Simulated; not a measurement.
# Ce12Al4, r2SCAN: a self-consistent calculation at fixed positions

Program: an electronic-structure code (development build), plane waves with its own PAW datasets. The cell matches entry 1522358 of the Crystallography Open Database, at 1.000 times its volume per atom.

## Input

Lengths are in Å, energies in eV and positions fractional. Keys for the starting density, mixing and convergence are left out.

```yaml
crystal:
  lattice:
    - [12.458, 0.0, 0.0]
    - [0.0, 5.336, 0.0]
    - [0.03702, 0.0, 6.8419]
  atoms:
    - { symbol: Ce, position: [0.652, 0.25, 0.495] }
    - { symbol: Ce, position: [0.348, 0.75, 0.505] }
    - { symbol: Ce, position: [0.19, 0.25, 0.044] }
    - { symbol: Ce, position: [0.81, 0.75, 0.956] }
    - { symbol: Ce, position: [0.435, 0.25, 0.791] }
    - { symbol: Ce, position: [0.565, 0.75, 0.209] }
    - { symbol: Al, position: [0.158, 0.25, 0.5] }
    - { symbol: Al, position: [0.842, 0.75, 0.5] }
    - { symbol: Ce, position: [0.937, 0.25, 0.218] }
    - { symbol: Ce, position: [0.063, 0.75, 0.782] }
    - { symbol: Al, position: [0.69, 0.25, 0.95] }
    - { symbol: Al, position: [0.31, 0.75, 0.05] }
    - { symbol: Ce, position: [0.402, 0.25, 0.265] }
    - { symbol: Ce, position: [0.598, 0.75, 0.735] }
    - { symbol: Ce, position: [0.929, 0.25, 0.736] }
    - { symbol: Ce, position: [0.071, 0.75, 0.264] }
kpoints:
  mp_grid: { grid: [2, 4, 3], shift: [0.5, 0.5, 0.0] }
magnetization:
  spin_polarized: false
scf:
  occupations: { method: fermi_dirac }
  lower_state_search: standard
hamiltonian:
  pseudopotentials: { kind: paw }
  xc: r2scan
basis:
  ecutwfc: 500
```

## Result

- Free energy: -81238.6872 eV per cell, -5077.4180 eV per atom (its zero depends on the PAW datasets)
- Energy extrapolated to zero smearing: -81237.7753 eV per cell
- Valence electrons: 156
- k-points at the start of the run: 6
- Spin: not polarised

Electrons near each atom are the smooth valence density's integral over a sphere (radii in Å: Ce 1.40, Al 1.40). The spheres may overlap, only waves up to 11 Å⁻¹ are summed, and the values aren't ionic charges.

| Atom | Electrons |
|---|---|
| Ce 1 | 9.41 |
| Ce 2 | 9.41 |
| Ce 3 | 9.47 |
| Ce 4 | 9.47 |
| Ce 5 | 9.41 |
| Ce 6 | 9.41 |
| Al 7 | 1.90 |
| Al 8 | 1.90 |
| Ce 9 | 9.42 |
| Ce 10 | 9.42 |
| Al 11 | 2.00 |
| Al 12 | 2.00 |
| Ce 13 | 9.54 |
| Ce 14 | 9.54 |
| Ce 15 | 9.45 |
| Ce 16 | 9.45 |

Long-wave Fourier components of the smooth valence density, as its integral over the cell times exp(-iG·r), in electrons:

| h k l | d, Å | Re | Im |
|---|---|---|---|
| 1 0 0 | 12.458 | -1.69 | 0.00 |
| 0 0 1 | 6.842 | 4.42 | 0.00 |
| 2 0 0 | 6.229 | 19.3 | 0.00 |
| 1 0 1 | 6.011 | 2.38 | 0.00 |
| 1 0 -1 | 5.983 | 22.5 | 0.00 |
| 1 1 0 | 4.905 | -4.24 | 0.00 |
| 1 -1 0 | 4.905 | 4.24 | 0.00 |
| 2 0 1 | 4.619 | -3.32 | 0.00 |
| 2 0 -1 | 4.594 | -2.97 | 0.00 |
| 0 1 1 | 4.208 | -3.67 | 0.00 |
| 0 1 -1 | 4.208 | 3.67 | 0.00 |
| 3 0 0 | 4.153 | 8.37 | 0.00 |
| 2 1 0 | 4.052 | 16.8 | 0.00 |
| 2 -1 0 | 4.052 | -16.8 | 0.00 |

This state isn't known to be the ground state.
